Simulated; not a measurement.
# Eu4Cr2N6, PBE: a self-consistent calculation at fixed positions

Program: an electronic-structure code (development build), plane waves with its own PAW datasets. The cell is disordered. It was generated, and needn't be a real material.

## Input

Lengths are in Å, energies in eV and positions fractional. Keys for the starting density, mixing and convergence are left out.

```yaml
crystal:
  lattice:
    - [5.212775, 0.483712, -0.464628]
    - [-0.334862, 6.007502, 0.660285]
    - [-0.245957, -1.075746, 6.055999]
  atoms:
    - { symbol: Eu, position: [0.919426, 0.048719, 0.952417] }
    - { symbol: Eu, position: [0.231411, 0.301578, 0.384392] }
    - { symbol: Eu, position: [0.879577, 0.554843, 0.717219] }
    - { symbol: Eu, position: [0.428837, 0.609868, 0.027181] }
    - { symbol: Cr, position: [0.332111, 0.746163, 0.570516] }
    - { symbol: Cr, position: [0.821336, 0.826528, 0.341376] }
    - { symbol: "N", position: [0.563819, 0.263025, 0.743943] }
    - { symbol: "N", position: [0.793832, 0.172362, 0.435988] }
    - { symbol: "N", position: [0.419776, 0.022317, 0.7986] }
    - { symbol: "N", position: [0.391564, 0.186378, 0.034361] }
    - { symbol: "N", position: [0.670985, 0.424639, 0.344452] }
    - { symbol: "N", position: [0.242789, 0.28226, 0.787519] }
kpoints:
  mp_grid: { grid: [4, 3, 3], shift: [0.0, 0.0, 0.5] }
magnetization:
  spin_polarized: false
scf:
  occupations: { method: fermi_dirac }
  lower_state_search: "off"
hamiltonian:
  pseudopotentials: { kind: paw }
  xc: pbe
basis:
  ecutwfc: 420
```

## Result

- Free energy: -44089.5763 eV per cell, -3674.1314 eV per atom (its zero depends on the PAW datasets)
- Energy extrapolated to zero smearing: -44088.1561 eV per cell
- Valence electrons: 126
- k-points at the start of the run: 19
- Spin: not polarised

Electrons near each atom are the smooth valence density's integral over a sphere (radii in Å: Eu 1.40, Cr 1.40, N 1.02). The spheres may overlap, only waves up to 11 Å⁻¹ are summed, and the values aren't ionic charges.

| Atom | Electrons |
|---|---|
| Eu 1 | 14.81 |
| Eu 2 | 14.86 |
| Eu 3 | 14.96 |
| Eu 4 | 14.89 |
| Cr 5 | 13.14 |
| Cr 6 | 13.07 |
| N 7 | 4.68 |
| N 8 | 4.57 |
| N 9 | 4.69 |
| N 10 | 4.67 |
| N 11 | 4.61 |
| N 12 | 4.78 |

Long-wave Fourier components of the smooth valence density, as its integral over the cell times exp(-iG·r), in electrons:

| h k l | d, Å | Re | Im |
|---|---|---|---|
| 0 0 1 | 6.082 | -4.08 | 7.80 |
| 0 1 0 | 6.040 | -7.07 | -0.05 |
| 1 0 0 | 5.201 | -1.47 | -2.42 |
| 0 1 -1 | 4.422 | 8.94 | 0.06 |
| 1 0 -1 | 4.261 | -6.90 | 0.12 |
| 0 1 1 | 4.161 | 6.15 | -7.29 |
| 1 1 0 | 3.977 | 1.91 | 4.06 |
| 1 -1 0 | 3.907 | 17.6 | 9.58 |
| 1 0 1 | 3.703 | -2.76 | 2.49 |
| 1 1 -1 | 3.580 | 5.73 | 0.91 |
| 1 -1 -1 | 3.392 | -0.34 | 28.4 |
| 1 -1 1 | 3.191 | 21.2 | -14.7 |
| 1 1 1 | 3.123 | 23.6 | -0.03 |
| 0 0 2 | 3.041 | 6.59 | 16.3 |

This state isn't known to be the ground state.
